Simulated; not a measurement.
# Cr2Sb2, a composed functional: a self-consistent calculation at fixed positions

Program: an electronic-structure code (development build), plane waves with its own PAW datasets. The cell is strained, with displaced atoms. It was generated, and needn't be a real material.

## Input

Lengths are in Å, energies in eV and positions fractional. Keys for the starting density, mixing and convergence are left out.

```yaml
crystal:
  lattice:
    - [1.956606, 3.485608, 0.054954]
    - [-2.085482, 3.560014, -0.063666]
    - [0.157082, -0.00666, 5.709708]
  atoms:
    - { symbol: Cr, position: [0.004809, 0.988933, 0.982663], spin: 3.0 }
    - { symbol: Cr, position: [0.007708, 0.013955, 0.492824], spin: 3.0 }
    - { symbol: Sb, position: [0.321174, 0.337723, 0.250475] }
    - { symbol: Sb, position: [0.658316, 0.644358, 0.747934] }
kpoints:
  mp_grid: { grid: [3, 3, 2], shift: [0, 0, 0] }
magnetization:
  spin_polarized: true
scf:
  occupations: { method: cold, width: 0.058 }
hamiltonian:
  pseudopotentials: { kind: paw }
  xc: { preset: r2scan0, exx: 0.338 }
basis:
  ecutwfc: 500
```

## Result

The hybrid ran on the mesh above. Its free energy and density were then corrected to a 5×5×3 mesh, by adding the change that an r2SCAN run showed between the two meshes.

- Free energy: -19759.9888 eV per cell, -4939.9972 eV per atom (its zero depends on the PAW datasets)
- Valence electrons: 58
- k-points at the start of the run: 10
- Spin: collinear
- Total spin moment of the cell: about 0.0 μB

Electrons near each atom are the smooth valence density's integral over a sphere (radii in Å: Cr 1.40, Sb 1.40). The spheres may overlap, only waves up to 11 Å⁻¹ are summed, and the values aren't ionic charges. The spin moments are the program's own, from other spheres that don't overlap.

| Atom | Electrons | Spin moment, μB |
|---|---|---|
| Cr 1 | 13.27 | 3.51 |
| Cr 2 | 13.29 | -3.55 |
| Sb 3 | 13.29 | 0.03 |
| Sb 4 | 13.33 | -0.03 |

Long-wave Fourier components of the smooth valence density, as the integral over the cell of the density times exp(-iG·r), in electrons:

| h k l | d, Å | Re | Im |
|---|---|---|---|
| 0 0 1 | 5.703 | -0.26 | 0.78 |
| 0 1 0 | 3.558 | 9.16 | -0.83 |
| 1 1 0 | 3.521 | 11.8 | -2.06 |
| 1 0 0 | 3.447 | 10.7 | -1.44 |
| 0 1 -1 | 3.089 | 15.1 | 1.68 |
| 1 0 1 | 3.015 | -15.5 | -0.29 |
| 1 1 -1 | 2.997 | -15.7 | -0.78 |
| 1 1 1 | 2.995 | 15.8 | 4.28 |
| 0 1 1 | 2.952 | -14.4 | 1.19 |
| 1 0 -1 | 2.889 | 15.0 | 0.47 |
| 0 0 2 | 2.851 | 0.79 | 2.63 |
| 0 1 -2 | 2.282 | 22.5 | -2.15 |
| 1 0 2 | 2.251 | 21.5 | 2.21 |
| 1 1 -2 | 2.217 | 20.3 | -2.32 |

This state isn't known to be the ground state. The atoms' spin moments are those before the correction to the finer mesh.
